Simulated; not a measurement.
# RbAlF4Sr2Fe2O4, r2SCAN: a self-consistent calculation at fixed positions

Program: an electronic-structure code (development build), plane waves with its own PAW datasets. The cell is a stack of two films. It was generated, and needn't be a real material.

## Input

Lengths are in Å, energies in eV and positions fractional. Keys for the starting density, mixing and convergence are left out.

```yaml
crystal:
  lattice:
    - [3.597432, -0.064421, -0.095376]
    - [-0.069083, 3.970024, -0.048476]
    - [-0.405253, -0.192075, 14.965065]
  atoms:
    - { symbol: Rb, position: [0.094659, 0.078792, 0.260127] }
    - { symbol: Al, position: [0.676722, 0.562301, 0.054888] }
    - { symbol: F, position: [0.114893, 0.57854, 0.059795] }
    - { symbol: F, position: [0.584808, 0.068992, 0.059164] }
    - { symbol: F, position: [0.61099, 0.563327, 0.169895] }
    - { symbol: F, position: [0.619379, 0.58252, 0.355442] }
    - { symbol: Sr, position: [0.822005, 0.36669, 0.631936] }
    - { symbol: Sr, position: [0.830523, 0.398737, 0.89162] }
    - { symbol: Fe, position: [0.290074, 0.874225, 0.50188] }
    - { symbol: Fe, position: [0.326061, 0.902243, 0.756101] }
    - { symbol: O, position: [0.335467, 0.412503, 0.485677] }
    - { symbol: O, position: [0.292839, 0.397843, 0.760186] }
    - { symbol: O, position: [0.313247, 0.864946, 0.618425] }
    - { symbol: O, position: [0.31715, 0.89331, 0.9012] }
kpoints:
  mp_grid: { grid: [5, 5, 2], shift: [0.0, 0.5, 0.0] }
magnetization:
  spin_polarized: false
scf:
  occupations: { method: fermi_dirac, width: 0.0172 }
  lower_state_search: "off"
hamiltonian:
  pseudopotentials: { kind: paw }
  xc: r2scan
basis:
  ecutwfc: 500
```

## Result

- Free energy: -25418.3459 eV per cell, -1815.5961 eV per atom (its zero depends on the PAW datasets)
- Energy extrapolated to zero smearing: -25418.3396 eV per cell
- Valence electrons: 116
- k-points at the start of the run: 26
- Spin: not polarised

Electrons near each atom are the smooth valence density's integral over a sphere (radii in Å: Rb 1.40, Al 1.40, F 0.96, Sr 1.40, Fe 1.40, O 0.95). The spheres may overlap, only waves up to 11 Å⁻¹ are summed, and the values aren't ionic charges.

| Atom | Electrons |
|---|---|
| Rb 1 | 7.45 |
| Al 2 | 4.26 |
| F 3 | 6.88 |
| F 4 | 6.75 |
| F 5 | 6.80 |
| F 6 | 6.64 |
| Sr 7 | 8.08 |
| Sr 8 | 8.10 |
| Fe 9 | 16.04 |
| Fe 10 | 15.71 |
| O 11 | 5.53 |
| O 12 | 5.68 |
| O 13 | 5.73 |
| O 14 | 5.56 |

Long-wave Fourier components of the smooth valence density, as its integral over the cell times exp(-iG·r), in electrons:

| h k l | d, Å | Re | Im |
|---|---|---|---|
| 0 0 1 | 14.945 | -5.25 | 15.7 |
| 0 0 2 | 7.473 | 1.80 | -6.35 |
| 0 0 3 | 4.982 | -10.5 | -8.46 |
| 0 1 0 | 3.967 | 2.62 | 13.3 |
| 0 1 -1 | 3.860 | -3.34 | -16.5 |
| 0 1 1 | 3.809 | -6.23 | 4.15 |
| 0 0 4 | 3.736 | 12.7 | -7.91 |
| 1 0 0 | 3.592 | -17.2 | -26.2 |
| 0 1 -2 | 3.543 | -1.26 | 4.34 |
| 1 0 -1 | 3.536 | -13.4 | 16.7 |
| 0 1 2 | 3.466 | -0.96 | 3.19 |
| 1 0 1 | 3.450 | 22.8 | 12.2 |
| 1 0 -2 | 3.308 | -1.24 | -2.08 |
| 1 0 2 | 3.171 | 0.98 | -2.44 |

This state isn't known to be the ground state.
